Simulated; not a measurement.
# Sn4Ir4, r2SCAN: a self-consistent calculation at fixed positions

Program: an electronic-structure code (development build), plane waves with its own PAW datasets. The cell is disordered. It was generated, and needn't be a real material.

## Input

Lengths are in Å, energies in eV and positions fractional. Keys for the starting density, mixing and convergence are left out.

```yaml
crystal:
  lattice:
    - [4.947134, -1.391092, -0.163819]
    - [1.575092, 5.756452, -0.333895]
    - [1.090681, 0.76538, 4.930412]
  atoms:
    - { symbol: Sn, position: [0.205805, 0.252776, 0.979098] }
    - { symbol: Sn, position: [0.479479, 0.53291, 0.545577] }
    - { symbol: Sn, position: [0.906554, 0.618583, 0.874303] }
    - { symbol: Sn, position: [0.517868, 0.016728, 0.446783] }
    - { symbol: Ir, position: [0.722936, 0.17893, 0.847101] }
    - { symbol: Ir, position: [0.385763, 0.669711, 0.035044] }
    - { symbol: Ir, position: [0.028525, 0.899937, 0.362729] }
    - { symbol: Ir, position: [0.993585, 0.439538, 0.410541] }
kpoints:
  mp_grid: { grid: [4, 3, 4], shift: [0.0, 0.0, 0.5] }
magnetization:
  spin_polarized: false
scf:
  occupations: { method: fermi_dirac, width: 0.0126 }
  lower_state_search: "off"
hamiltonian:
  pseudopotentials: { kind: paw }
  xc: r2scan
basis:
  ecutwfc: 500
```

## Result

- Free energy: -71946.7266 eV per cell, -8993.3408 eV per atom (its zero depends on the PAW datasets)
- Energy extrapolated to zero smearing: -71946.7255 eV per cell
- Valence electrons: 124
- k-points at the start of the run: 24
- Spin: not polarised

Electrons near each atom are the smooth valence density's integral over a sphere (radii in Å: Sn 1.40, Ir 1.40). The spheres may overlap, only waves up to 11 Å⁻¹ are summed, and the values aren't ionic charges.

| Atom | Electrons |
|---|---|
| Sn 1 | 12.52 |
| Sn 2 | 12.47 |
| Sn 3 | 12.40 |
| Sn 4 | 12.28 |
| Ir 5 | 15.95 |
| Ir 6 | 16.03 |
| Ir 7 | 15.91 |
| Ir 8 | 16.08 |

Long-wave Fourier components of the smooth valence density, as the integral over the cell of the density times exp(-iG·r), in electrons:

| h k l | d, Å | Re | Im |
|---|---|---|---|
| 0 1 0 | 5.911 | -11.2 | 0.19 |
| 1 0 0 | 5.093 | 5.03 | -2.10 |
| 0 0 1 | 5.005 | -1.58 | -0.73 |
| 0 1 1 | 4.135 | 5.48 | -9.93 |
| 1 -1 0 | 3.908 | -10.9 | 7.16 |
| 1 0 1 | 3.841 | -16.4 | -14.0 |
| 1 1 0 | 3.811 | 2.46 | 3.54 |
| 0 1 -1 | 3.567 | -14.1 | 3.90 |
| 1 1 1 | 3.371 | -2.31 | -0.77 |
| 1 0 -1 | 3.349 | 12.2 | 3.08 |
| 1 -1 1 | 3.090 | 3.44 | 4.02 |
| 1 -1 -1 | 3.071 | 1.92 | 10.6 |
| 0 2 0 | 2.955 | 6.70 | -12.5 |
| 1 1 -1 | 2.779 | 5.68 | -2.30 |

This state isn't known to be the ground state.
